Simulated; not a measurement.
# Si2Co2Dy, PBE: a self-consistent calculation at fixed positions

Program: an electronic-structure code (development build), plane waves with its own PAW datasets. The cell matches entry 1541024 of the Crystallography Open Database, at 1.004 times its volume per atom.

## Input

Lengths are in Å, energies in eV and positions fractional. Keys for the starting density, mixing and convergence are left out.

```yaml
crystal:
  lattice:
    - [-1.97045421, 1.97045421, 4.8810794]
    - [1.97045421, -1.97045421, 4.8810794]
    - [1.97045421, 1.97045421, -4.8810794]
  atoms:
    - { symbol: Si, position: [0.38, 0.38, 0.0], spin: 0.0 }
    - { symbol: Si, position: [0.62, 0.62, 0.0], spin: 0.0 }
    - { symbol: Co, position: [0.75, 0.25, 0.5], spin: 3.0 }
    - { symbol: Co, position: [0.25, 0.75, 0.5], spin: 3.0 }
    - { symbol: Dy, position: [0.0, 0.0, 0.0], spin: 5.0 }
kpoints:
  mp_grid: { grid: [5, 5, 6], shift: [0.0, 0.0, 0.0] }
magnetization:
  spin_polarized: true
scf:
  occupations: { method: tetrahedron }
hamiltonian:
  pseudopotentials: { kind: paw }
  xc: pbe
basis:
  ecutwfc: 420
```

## Result

- Free energy: -22133.0134 eV per cell, -4426.6027 eV per atom (its zero depends on the PAW datasets)
- Valence electrons: 62
- k-points at the start of the run: 76 (the crystal's symmetry wasn't imposed)
- Spin: collinear
- Total spin moment of the cell: about 5.0 μB

Electrons near each atom are the smooth valence density's integral over a sphere (radii in Å: Si 1.40, Co 1.39, Dy 1.40). The spheres may overlap, only waves up to 11 Å⁻¹ are summed, and the values aren't ionic charges. The spin moments are the program's own, from other spheres that don't overlap.

| Atom | Electrons | Spin moment, μB |
|---|---|---|
| Si 1 | 3.77 | -0.01 |
| Si 2 | 3.77 | -0.01 |
| Co 3 | 16.91 | 0.14 |
| Co 4 | 16.91 | 0.14 |
| Dy 5 | 17.87 | 4.75 |

Long-wave Fourier components of the smooth valence density, as its integral over the cell times exp(-iG·r), in electrons:

| h k l | d, Å | Re | Im |
|---|---|---|---|
| 1 1 -1 | 4.881 | -13.5 | 0.00 |
| 0 1 0 | 3.654 | 11.8 | 0.00 |
| 0 1 -1 | 3.654 | 11.8 | 0.00 |
| 1 0 0 | 3.654 | 11.8 | 0.00 |
| 1 0 -1 | 3.654 | 11.8 | 0.00 |
| 0 0 1 | 2.787 | -10.7 | 0.00 |
| 1 -1 0 | 2.787 | -10.7 | 0.00 |
| 1 2 -2 | 2.509 | 11.6 | 0.00 |
| 1 2 -1 | 2.509 | 11.6 | 0.00 |
| 2 1 -2 | 2.509 | 11.6 | 0.00 |
| 2 1 -1 | 2.509 | 11.6 | 0.00 |
| 2 2 -2 | 2.441 | 31.8 | 0.00 |
| 0 2 -1 | 2.420 | 32.7 | 0.00 |
| 1 1 0 | 2.420 | 32.7 | 0.00 |

This state isn't known to be the ground state. An open f shell has many self-consistent states, and a run often ends in a higher one.
